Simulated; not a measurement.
# Hg4Se4Cu5Au3, r2SCAN: a self-consistent calculation at fixed positions

Program: an electronic-structure code (development build), plane waves with its own PAW datasets. The cell is a crystal's, with a point defect. It was generated, and needn't be a real material.

## Input

Lengths are in Å, energies in eV and positions fractional. Keys for the starting density, mixing and convergence are left out.

```yaml
crystal:
  lattice:
    - [6.700573, 0.001824, -0.21011]
    - [0.00335, 12.13496, 0.117413]
    - [-0.128667, 0.039143, 4.208765]
  atoms:
    - { symbol: Hg, position: [0.117809, 0.250261, 0.998849] }
    - { symbol: Hg, position: [0.876181, 0.745255, 0.030423] }
    - { symbol: Hg, position: [0.599919, 0.246543, 0.951948] }
    - { symbol: Hg, position: [0.371771, 0.765589, 0.001643] }
    - { symbol: Se, position: [0.350396, 0.1167, 0.021384] }
    - { symbol: Se, position: [0.673941, 0.888577, 0.989297] }
    - { symbol: Se, position: [0.828543, 0.388826, 0.016496] }
    - { symbol: Se, position: [0.146079, 0.619151, 0.010919] }
    - { symbol: Cu, position: [0.254745, 0.03922, 0.503151], spin: 1.0 }
    - { symbol: Cu, position: [0.755957, 0.956413, 0.467001], spin: 1.0 }
    - { symbol: Cu, position: [0.749576, 0.448963, 0.481789], spin: 1.0 }
    - { symbol: Cu, position: [0.273865, 0.548341, 0.51692], spin: 1.0 }
    - { symbol: Au, position: [0.34473, 0.380097, 0.503789] }
    - { symbol: Au, position: [0.629121, 0.617906, 0.534418] }
    - { symbol: Au, position: [0.829641, 0.131776, 0.460347] }
    - { symbol: Cu, position: [0.141349, 0.881621, 0.445127], spin: 1.0 }
kpoints:
  mp_grid: { grid: [3, 2, 4], shift: [0.0, 0.5, 0.5] }
magnetization:
  spin_polarized: true
scf:
  occupations: { method: methfessel_paxton, width: 0.0251 }
hamiltonian:
  pseudopotentials: { kind: paw }
  xc: r2scan
total_charge: 2
basis:
  ecutwfc: 500
```

## Result

- Free energy: -149885.3662 eV per cell, -9367.8354 eV per atom (its zero depends on the PAW datasets)
- Energy extrapolated to zero smearing: -149885.3663 eV per cell
- Valence electrons: 294
- k-points at the start of the run: 12
- Spin: collinear

Electrons near each atom are the smooth valence density's integral over a sphere (radii in Å: Hg 1.40, Se 1.40, Cu 1.40, Au 1.40). The spheres may overlap, only waves up to 11 Å⁻¹ are summed, and the values aren't ionic charges. The spin moments are the program's own, from other spheres that don't overlap.

| Atom | Electrons | Spin moment, μB |
|---|---|---|
| Hg 1 | 18.71 | 0.01 |
| Hg 2 | 18.85 | 0.01 |
| Hg 3 | 18.80 | 0.01 |
| Hg 4 | 18.64 | 0.01 |
| Se 5 | 15.47 | 0.01 |
| Se 6 | 15.47 | 0.01 |
| Se 7 | 15.32 | 0.01 |
| Se 8 | 15.28 | 0.01 |
| Cu 9 | 18.62 | 0.03 |
| Cu 10 | 18.88 | 0.04 |
| Cu 11 | 18.86 | 0.02 |
| Cu 12 | 19.00 | 0.04 |
| Au 13 | 17.97 | 0.01 |
| Au 14 | 17.88 | 0.01 |
| Au 15 | 17.88 | 0.01 |
| Cu 16 | 18.38 | 0.02 |

Long-wave Fourier components of the smooth valence density, as its integral over the cell times exp(-iG·r), in electrons:

| h k l | d, Å | Re | Im |
|---|---|---|---|
| 0 1 0 | 12.133 | 1.53 | -0.83 |
| 1 0 0 | 6.691 | -4.95 | 0.13 |
| 0 2 0 | 6.067 | -0.33 | 3.57 |
| 1 1 0 | 5.863 | 9.71 | 3.57 |
| 1 -1 0 | 5.856 | 4.11 | -5.12 |
| 1 2 0 | 4.497 | -29.6 | 5.73 |
| 1 -2 0 | 4.491 | 24.1 | -3.82 |
| 0 0 1 | 4.202 | -11.8 | -10.3 |
| 0 3 0 | 4.044 | -3.12 | 5.04 |
| 0 1 1 | 3.994 | 6.10 | -9.76 |
| 0 1 -1 | 3.948 | -3.57 | 11.2 |
| 1 0 -1 | 3.662 | 1.65 | 14.9 |
| 1 -1 -1 | 3.521 | -37.6 | -5.50 |
| 1 1 -1 | 3.491 | -50.5 | 4.60 |

This state isn't known to be the ground state.
